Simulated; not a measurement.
# K2Zn2Sb2, PBE: a self-consistent calculation at fixed positions

Program: an electronic-structure code (development build), plane waves with its own PAW datasets. The cell is disordered. It was generated, and needn't be a real material.

## Input

Lengths are in Å, energies in eV and positions fractional. Keys for the starting density, mixing and convergence are left out.

```yaml
crystal:
  lattice:
    - [6.7075, 0.296819, -0.045058]
    - [-1.410318, 5.093094, -3.426785]
    - [1.12465, 1.914562, 4.910158]
  atoms:
    - { symbol: K, position: [0.496348, 0.304513, 0.427137] }
    - { symbol: K, position: [0.192015, 0.708916, 0.263143] }
    - { symbol: Zn, position: [0.785186, 0.215428, 0.822074] }
    - { symbol: Zn, position: [0.705372, 0.834366, 0.421069] }
    - { symbol: Sb, position: [0.164213, 0.133473, 0.956744] }
    - { symbol: Sb, position: [0.852078, 0.698266, 0.85234] }
kpoints:
  mp_grid: { grid: [3, 3, 4], shift: [0.0, 0.0, 0.0] }
magnetization:
  spin_polarized: false
scf:
  occupations: { method: fermi_dirac }
  lower_state_search: "off"
hamiltonian:
  pseudopotentials: { kind: paw }
  xc: pbe
basis:
  ecutwfc: 420
```

## Result

- Free energy: -22682.4071 eV per cell, -3780.4012 eV per atom (its zero depends on the PAW datasets)
- Energy extrapolated to zero smearing: -22682.3635 eV per cell
- Valence electrons: 72
- k-points at the start of the run: 19
- Spin: not polarised

Electrons near each atom are the smooth valence density's integral over a sphere (radii in Å: K 1.40, Zn 1.40, Sb 1.40). The spheres may overlap, only waves up to 11 Å⁻¹ are summed, and the values aren't ionic charges.

| Atom | Electrons |
|---|---|
| K 1 | 7.82 |
| K 2 | 7.84 |
| Zn 3 | 10.93 |
| Zn 4 | 10.94 |
| Sb 5 | 13.00 |
| Sb 6 | 12.97 |

Long-wave Fourier components of the smooth valence density, as the integral over the cell of the density times exp(-iG·r), in electrons:

| h k l | d, Å | Re | Im |
|---|---|---|---|
| 1 0 0 | 6.491 | 9.19 | 13.1 |
| 0 1 0 | 6.033 | 8.00 | 1.45 |
| 0 0 1 | 5.125 | 7.67 | 7.45 |
| 1 -1 0 | 4.754 | 11.8 | -7.42 |
| 1 0 1 | 4.429 | 3.77 | 3.28 |
| 0 1 -1 | 4.426 | -6.27 | -9.81 |
| 1 -1 1 | 4.189 | 7.29 | -4.52 |
| 1 1 0 | 4.146 | -6.52 | 4.74 |
| 1 0 -1 | 3.711 | 30.8 | -16.8 |
| 0 1 1 | 3.535 | 12.4 | -6.70 |
| 1 1 -1 | 3.287 | -5.16 | -12.6 |
| 2 0 0 | 3.246 | -21.1 | -3.73 |
| 1 1 1 | 3.164 | 7.76 | -14.5 |
| 1 -1 -1 | 3.048 | -1.68 | -6.44 |

This state isn't known to be the ground state.
